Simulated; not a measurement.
# InC3N3, PBE: a self-consistent calculation at fixed positions

Program: an electronic-structure code (development build), plane waves with its own PAW datasets. The system is an isolated atom, molecule or cluster in a periodic box.

## Input

Lengths are in Å, energies in eV and positions fractional. Keys for the starting density, mixing and convergence are left out.

```yaml
crystal:
  lattice:
    - [11.936844, 0.0, 0.0]
    - [0.0, 12.704508, 0.0]
    - [0.0, 0.0, 13.266863]
  atoms:
    - { symbol: In, position: [0.409638568, 0.534657733, 0.540033535] }
    - { symbol: C, position: [0.372778562, 0.476350728, 0.394525338] }
    - { symbol: "N", position: [0.351884456, 0.439416323, 0.316607615] }
    - { symbol: C, position: [0.568264443, 0.621233511, 0.523127623] }
    - { symbol: "N", position: [0.648115544, 0.66937802, 0.516478313] }
    - { symbol: C, position: [0.448770317, 0.404533265, 0.634605302] }
    - { symbol: "N", position: [0.474514534, 0.33062198, 0.683392385] }
kpoints:
  mp_grid: { grid: [1, 1, 1], shift: [0.0, 0.0, 0.0] }
magnetization:
  spin_polarized: false
scf:
  occupations: { method: gaussian, width: 0.0417 }
  lower_state_search: "off"
hamiltonian:
  pseudopotentials: { kind: paw }
  xc: pbe
basis:
  ecutwfc: 420
```

## Result

- Free energy: -7496.3538 eV per cell, -1070.9077 eV per atom (its zero depends on the PAW datasets)
- Energy extrapolated to zero smearing: -7496.3538 eV per cell
- Valence electrons: 40
- k-points at the start of the run: 1
- Spin: not polarised

Electrons near each atom are the smooth valence density's integral over a sphere (radii in Å: In 1.40, C 1.06, N 1.02). The spheres may overlap, only waves up to 11 Å⁻¹ are summed, and the values aren't ionic charges.

| Atom | Electrons |
|---|---|
| In 1 | 11.52 |
| C 2 | 4.62 |
| N 3 | 5.18 |
| C 4 | 4.69 |
| N 5 | 5.26 |
| C 6 | 4.54 |
| N 7 | 5.13 |

Long-wave Fourier components of the smooth valence density, as its integral over the cell times exp(-iG·r), in electrons:

| h k l | d, Å | Re | Im |
|---|---|---|---|
| 0 0 1 | 13.267 | -30.2 | 4.53 |
| 0 1 0 | 12.704 | -31.1 | 0.54 |
| 1 0 0 | 11.937 | -30.9 | -9.45 |
| 0 1 1 | 9.176 | 25.9 | -6.36 |
| 0 1 -1 | 9.176 | 21.7 | -3.50 |
| 1 0 1 | 8.874 | 20.5 | -0.79 |
| 1 0 -1 | 8.874 | 26.1 | 11.3 |
| 1 1 0 | 8.699 | 17.4 | 11.4 |
| 1 -1 0 | 8.699 | 30.5 | 9.85 |
| 1 1 1 | 7.275 | -13.9 | -0.65 |
| 1 1 -1 | 7.275 | -13.5 | -7.19 |
| 1 -1 1 | 7.275 | -17.6 | -7.18 |
| 1 -1 -1 | 7.275 | -29.0 | -12.7 |
| 0 0 2 | 6.633 | 11.7 | -7.29 |

This state isn't known to be the ground state.
